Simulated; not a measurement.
# Sb2NdNi2, PBE: a self-consistent calculation at fixed positions

Program: an electronic-structure code (development build), plane waves with its own PAW datasets. The cell matches entry 1538980 of the Crystallography Open Database, at 0.986 times its volume per atom.

## Input

Lengths are in Å, energies in eV and positions fractional. Keys for the starting density, mixing and convergence are left out.

```yaml
crystal:
  lattice:
    - [-2.13744687, 2.13744687, 4.92931577]
    - [2.13744687, -2.13744687, 4.92931577]
    - [2.13744687, 2.13744687, -4.92931577]
  atoms:
    - { symbol: Sb, position: [0.375, 0.375, 0.0] }
    - { symbol: Sb, position: [0.625, 0.625, 0.0] }
    - { symbol: Nd, position: [0.0, 0.0, 0.0] }
    - { symbol: Ni, position: [0.75, 0.25, 0.5] }
    - { symbol: Ni, position: [0.25, 0.75, 0.5] }
kpoints:
  mp_grid: { grid: [5, 5, 6], shift: [0.0, 0.0, 0.0] }
magnetization:
  spin_polarized: true
scf:
  occupations: { method: fermi_dirac, width: 0.0159 }
hamiltonian:
  pseudopotentials: { kind: paw }
  xc: pbe
basis:
  ecutwfc: 420
```

## Result

- Free energy: -31981.2227 eV per cell, -6396.2445 eV per atom (its zero depends on the PAW datasets)
- Energy extrapolated to zero smearing: -31981.2216 eV per cell
- Valence electrons: 80
- k-points at the start of the run: 48
- Spin: collinear
- Total spin moment of the cell: about 3.1 μB

Electrons near each atom are the smooth valence density's integral over a sphere (radii in Å: Sb 1.40, Nd 1.40, Ni 1.38). The spheres may overlap, only waves up to 11 Å⁻¹ are summed, and the values aren't ionic charges. The spin moments are the program's own, from other spheres that don't overlap.

| Atom | Electrons | Spin moment, μB |
|---|---|---|
| Sb 1 | 13.64 | -0.01 |
| Sb 2 | 13.64 | -0.01 |
| Nd 3 | 11.63 | 3.21 |
| Ni 4 | 17.95 | -0.05 |
| Ni 5 | 17.95 | -0.05 |

Long-wave Fourier components of the smooth valence density, as its integral over the cell times exp(-iG·r), in electrons:

| h k l | d, Å | Re | Im |
|---|---|---|---|
| 1 1 -1 | 4.929 | -22.0 | 0.00 |
| 0 1 0 | 3.922 | -6.48 | 0.00 |
| 0 1 -1 | 3.922 | -6.47 | 0.00 |
| 1 0 0 | 3.922 | -6.48 | 0.00 |
| 1 0 -1 | 3.922 | -6.47 | 0.00 |
| 0 0 1 | 3.023 | -2.98 | 0.00 |
| 1 -1 0 | 3.023 | -2.99 | 0.00 |
| 1 2 -1 | 2.605 | 16.4 | 0.00 |
| 1 2 -2 | 2.605 | 16.4 | 0.00 |
| 2 1 -1 | 2.605 | 16.4 | 0.00 |
| 2 1 -2 | 2.605 | 16.4 | 0.00 |
| 0 2 -1 | 2.577 | 30.4 | 0.00 |
| 1 1 0 | 2.577 | 30.4 | 0.00 |
| 1 1 -2 | 2.577 | 30.4 | 0.00 |

This state isn't known to be the ground state. An open f shell has many self-consistent states, and a run often ends in a higher one.
